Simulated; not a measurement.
# TeClCu3S3Se, PBE: a self-consistent calculation at fixed positions

Program: an electronic-structure code (development build), plane waves with its own PAW datasets. The cell is a crystal's, with a point defect. It was generated, and needn't be a real material.

## Input

Lengths are in Å, energies in eV and positions fractional. Keys for the starting density, mixing and convergence are left out.

```yaml
crystal:
  lattice:
    - [3.824652, 2.229157, 3.630424]
    - [-3.858806, 2.219521, 3.67258]
    - [-0.025421, -4.429286, 3.639619]
  atoms:
    - { symbol: Te, position: [0.24383, 0.240933, 0.281998] }
    - { symbol: Cl, position: [0.578911, 0.582852, 0.570741] }
    - { symbol: Cu, position: [0.775571, 0.187331, 0.759322] }
    - { symbol: Cu, position: [0.796571, 0.767203, 0.184782] }
    - { symbol: Cu, position: [0.204632, 0.807116, 0.749421] }
    - { symbol: S, position: [0.985023, 0.456827, 0.948006] }
    - { symbol: S, position: [0.988108, 0.96644, 0.497187] }
    - { symbol: S, position: [0.462551, 0.976494, 0.955521] }
    - { symbol: Se, position: [0.2573, 0.726839, 0.20393] }
kpoints:
  mp_grid: { grid: [3, 3, 3], shift: [0.0, 0.0, 0.0] }
magnetization:
  spin_polarized: false
scf:
  occupations: { method: fermi_dirac }
  lower_state_search: "off"
hamiltonian:
  pseudopotentials: { kind: paw }
  xc: pbe
basis:
  ecutwfc: 420
```

## Result

- Free energy: -36108.0240 eV per cell, -4012.0027 eV per atom (its zero depends on the PAW datasets)
- Energy extrapolated to zero smearing: -36107.9354 eV per cell
- Valence electrons: 114
- k-points at the start of the run: 14
- Spin: not polarised

Electrons near each atom are the smooth valence density's integral over a sphere (radii in Å: Te 1.40, Cl 1.28, Cu 1.40, S 1.32, Se 1.40). The spheres may overlap, only waves up to 11 Å⁻¹ are summed, and the values aren't ionic charges.

| Atom | Electrons |
|---|---|
| Te 1 | 14.00 |
| Cl 2 | 6.19 |
| Cu 3 | 18.44 |
| Cu 4 | 18.27 |
| Cu 5 | 18.74 |
| S 6 | 5.20 |
| S 7 | 5.59 |
| S 8 | 5.43 |
| Se 9 | 15.16 |

Long-wave Fourier components of the smooth valence density, as its integral over the cell times exp(-iG·r), in electrons:

| h k l | d, Å | Re | Im |
|---|---|---|---|
| 0 1 0 | 5.709 | 13.0 | 21.5 |
| 0 0 1 | 5.676 | 8.34 | -2.45 |
| 1 0 0 | 5.670 | 12.4 | -7.74 |
| 0 1 1 | 4.244 | 15.1 | 17.6 |
| 1 1 0 | 4.233 | 17.4 | 3.14 |
| 1 0 1 | 4.201 | -8.77 | 4.29 |
| 1 0 -1 | 3.846 | 11.8 | 1.71 |
| 1 -1 0 | 3.841 | -10.5 | -1.99 |
| 0 1 -1 | 3.837 | -13.7 | -1.45 |
| 1 1 1 | 3.647 | -5.03 | 45.4 |
| 1 -1 -1 | 3.193 | -11.9 | 37.6 |
| 1 1 -1 | 3.186 | -14.4 | -36.8 |
| 1 -1 1 | 3.170 | -11.2 | -36.4 |
| 0 2 0 | 2.855 | -45.3 | -1.61 |

This state isn't known to be the ground state.
